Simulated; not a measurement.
# Cu2O4Ga2, a composed functional: a self-consistent calculation at fixed positions

Program: an electronic-structure code (development build), plane waves with its own PAW datasets. The cell is strained, with displaced atoms. It was generated, and needn't be a real material.

## Input

Lengths are in Å, energies in eV and positions fractional. Keys for the starting density, mixing and convergence are left out.

```yaml
crystal:
  lattice:
    - [1.482454, 2.623919, 0.033991]
    - [-1.513715, 2.641968, -0.054469]
    - [0.33612, -0.044923, 11.187497]
  atoms:
    - { symbol: Cu, position: [0.293737, 0.398819, 0.252999] }
    - { symbol: Cu, position: [0.719213, 0.633925, 0.781884] }
    - { symbol: O, position: [0.389148, 0.297206, 0.083486] }
    - { symbol: O, position: [0.57473, 0.709065, 0.60069] }
    - { symbol: O, position: [0.32284, 0.418084, 0.438287] }
    - { symbol: O, position: [0.626339, 0.641825, 0.946834] }
    - { symbol: Ga, position: [0.942158, 0.102248, 0.988097] }
    - { symbol: Ga, position: [0.916881, 0.131052, 0.478778] }
kpoints:
  mp_grid: { grid: [7, 7, 2], shift: [0.0, 0.0, 0.5] }
magnetization:
  spin_polarized: false
scf:
  occupations: { method: cold, width: 0.2977 }
  lower_state_search: "off"
hamiltonian:
  pseudopotentials: { kind: paw }
  xc: { exchange: { b88: 0.26, rpbe: 0.74 }, correlation: lyp }
basis:
  ecutwfc: 420
```

## Result

- Free energy: -23115.1249 eV per cell, -2889.3906 eV per atom (its zero depends on the PAW datasets)
- Energy extrapolated to zero smearing: -23115.1488 eV per cell
- Valence electrons: 88
- k-points at the start of the run: 49
- Spin: not polarised

Electrons near each atom are the smooth valence density's integral over a sphere (radii in Å: Cu 1.40, O 0.95, Ga 1.40). The spheres may overlap, only waves up to 11 Å⁻¹ are summed, and the values aren't ionic charges.

| Atom | Electrons |
|---|---|
| Cu 1 | 18.56 |
| Cu 2 | 18.65 |
| O 3 | 5.84 |
| O 4 | 5.62 |
| O 5 | 5.98 |
| O 6 | 6.15 |
| Ga 7 | 14.68 |
| Ga 8 | 13.72 |

Long-wave Fourier components of the smooth valence density, as the integral over the cell of the density times exp(-iG·r), in electrons:

| h k l | d, Å | Re | Im |
|---|---|---|---|
| 0 0 1 | 11.172 | 3.87 | -0.81 |
| 0 0 2 | 5.586 | 1.51 | 9.02 |
| 0 0 3 | 3.724 | -5.16 | 0.52 |
| 0 0 4 | 2.793 | 34.9 | -2.12 |
| 1 1 0 | 2.633 | -0.13 | -3.10 |
| 0 1 0 | 2.614 | -16.0 | -7.87 |
| 1 0 0 | 2.588 | -2.71 | 5.82 |
| 0 1 -1 | 2.578 | 24.4 | -0.64 |
| 1 1 -1 | 2.567 | -32.3 | 0.03 |
| 1 1 1 | 2.558 | 27.5 | -6.80 |
| 1 0 1 | 2.549 | -30.8 | 4.06 |
| 0 1 1 | 2.515 | -23.8 | 3.85 |
| 1 0 -1 | 2.496 | 29.0 | 4.11 |
| 0 1 -2 | 2.420 | 26.2 | -7.92 |

This state isn't known to be the ground state.
